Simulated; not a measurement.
# Ge2Ni2C, r2SCAN: a self-consistent calculation at fixed positions

Program: an electronic-structure code (development build), plane waves with its own PAW datasets. The cell is a known structure type with other elements put in, then strained and with its atoms displaced. It was generated, and needn't be a real material.

## Input

Lengths are in Å, energies in eV and positions fractional. Keys for the starting density, mixing and convergence are left out.

```yaml
crystal:
  lattice:
    - [-0.041247, 3.688454, 0.004746]
    - [3.722325, -0.041247, -0.010505]
    - [1.853041, 1.817956, -4.44749]
  atoms:
    - { symbol: Ge, position: [0.40234, 0.3845, 0.247844] }
    - { symbol: Ge, position: [0.637716, 0.659069, 0.751886] }
    - { symbol: Ni, position: [0.279274, 0.747271, 0.494981] }
    - { symbol: Ni, position: [0.688879, 0.248998, 0.491066] }
    - { symbol: C, position: [0.965522, 0.995829, 0.998232] }
kpoints:
  mp_grid: { grid: [5, 5, 4], shift: [0.0, 0.5, 0.0] }
magnetization:
  spin_polarized: false
scf:
  occupations: { method: fermi_dirac }
  lower_state_search: "off"
hamiltonian:
  pseudopotentials: { kind: paw }
  xc: r2scan
basis:
  ecutwfc: 500
```

## Result

- Free energy: -20539.5345 eV per cell, -4107.9069 eV per atom (its zero depends on the PAW datasets)
- Energy extrapolated to zero smearing: -20539.4936 eV per cell
- Valence electrons: 68
- k-points at the start of the run: 51
- Spin: not polarised

Electrons near each atom are the smooth valence density's integral over a sphere (radii in Å: Ge 1.40, Ni 1.38, C 1.06). The spheres may overlap, only waves up to 11 Å⁻¹ are summed, and the values aren't ionic charges.

| Atom | Electrons |
|---|---|
| Ge 1 | 14.43 |
| Ge 2 | 13.85 |
| Ni 3 | 18.52 |
| Ni 4 | 18.78 |
| C 5 | 3.12 |

Long-wave Fourier components of the smooth valence density, as its integral over the cell times exp(-iG·r), in electrons:

| h k l | d, Å | Re | Im |
|---|---|---|---|
| 0 0 1 | 4.444 | -28.0 | -1.34 |
| 0 1 1 | 3.440 | -13.5 | 2.25 |
| 0 1 0 | 3.426 | -11.0 | 1.88 |
| 1 0 0 | 3.409 | -20.8 | 1.62 |
| 1 0 1 | 3.403 | -3.16 | 3.53 |
| 1 -1 0 | 2.649 | -4.77 | -1.64 |
| 1 1 1 | 2.591 | -5.04 | -7.96 |
| 0 1 2 | 2.324 | 12.3 | -1.31 |
| 1 0 -1 | 2.313 | 18.6 | -0.76 |
| 0 1 -1 | 2.312 | 14.1 | -1.69 |
| 1 0 2 | 2.307 | 6.05 | -2.49 |
| 1 -1 -1 | 2.281 | 26.0 | 1.28 |
| 1 -1 1 | 2.270 | 21.5 | 3.19 |
| 1 1 2 | 2.240 | 23.6 | 4.52 |

This state isn't known to be the ground state.
